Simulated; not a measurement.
# Ba2Ti2O6, r2SCAN: a self-consistent calculation at fixed positions

Program: an electronic-structure code (development build), plane waves with its own PAW datasets. The cell matches entry 1513252 of the Crystallography Open Database, at 1.006 times its volume per atom.

## Input

Lengths are in Å, energies in eV and positions fractional. Keys for the starting density, mixing and convergence are left out.

```yaml
crystal:
  lattice:
    - [3.99814667, 0.0, 4.04894383]
    - [0.0, 3.99814667, 0.0]
    - [3.99814667, 0.0, -4.04894383]
  atoms:
    - { symbol: Ba, position: [0.0, 0.0, 0.0] }
    - { symbol: Ba, position: [0.5, 0.0, 0.5] }
    - { symbol: Ti, position: [0.488, 0.5, 0.012] }
    - { symbol: Ti, position: [0.988, 0.5, 0.512] }
    - { symbol: O, position: [0.2715, 0.5, 0.2285] }
    - { symbol: O, position: [0.7715, 0.5, 0.7285] }
    - { symbol: O, position: [0.2665, 0.5, 0.7335] }
    - { symbol: O, position: [0.7665, 0.5, 0.2335] }
    - { symbol: O, position: [0.0165, 0.0, 0.4835] }
    - { symbol: O, position: [0.5165, 0.0, 0.9835] }
kpoints:
  mp_grid: { grid: [3, 5, 3], shift: [0.5, 0.0, 0.5] }
magnetization:
  spin_polarized: false
scf:
  occupations: { method: fermi_dirac }
hamiltonian:
  pseudopotentials: { kind: paw }
  xc: r2scan
basis:
  ecutwfc: 500
```

## Result

- Free energy: -20367.5450 eV per cell, -2036.7545 eV per atom (its zero depends on the PAW datasets)
- Energy extrapolated to zero smearing: -20367.5450 eV per cell
- Valence electrons: 80
- k-points at the start of the run: 12
- Spin: not polarised

Electrons near each atom are the smooth valence density's integral over a sphere (radii in Å: Ba 1.40, Ti 1.40, O 0.95). The spheres may overlap, only waves up to 11 Å⁻¹ are summed, and the values aren't ionic charges.

| Atom | Electrons |
|---|---|
| Ba 1 | 7.44 |
| Ba 2 | 7.44 |
| Ti 3 | 11.93 |
| Ti 4 | 11.93 |
| O 5 | 5.79 |
| O 6 | 5.79 |
| O 7 | 5.74 |
| O 8 | 5.74 |
| O 9 | 5.74 |
| O 10 | 5.74 |

Long-wave Fourier components of the smooth valence density, as its integral over the cell times exp(-iG·r), in electrons:

| h k l | d, Å | Re | Im |
|---|---|---|---|
| 1 0 -1 | 4.049 | -16.9 | -1.13 |
| 0 1 0 | 3.998 | -17.0 | 0.00 |
| 1 0 1 | 3.998 | -17.0 | 0.00 |
| 0 0 2 | 2.845 | 11.3 | -4.48 |
| 1 1 -1 | 2.845 | 11.3 | 4.48 |
| 1 -1 -1 | 2.845 | 11.3 | 4.48 |
| 2 0 0 | 2.845 | 11.3 | 4.48 |
| 1 1 1 | 2.827 | 10.9 | 0.00 |
| 1 -1 1 | 2.827 | 10.9 | 0.00 |
| 0 1 2 | 2.318 | 13.8 | 6.77 |
| 0 1 -2 | 2.318 | 13.8 | -6.77 |
| 2 1 0 | 2.318 | 13.8 | -6.77 |
| 2 -1 0 | 2.318 | 13.8 | -6.77 |
| 2 0 -2 | 2.025 | 27.8 | -5.43 |

This state isn't known to be the ground state.
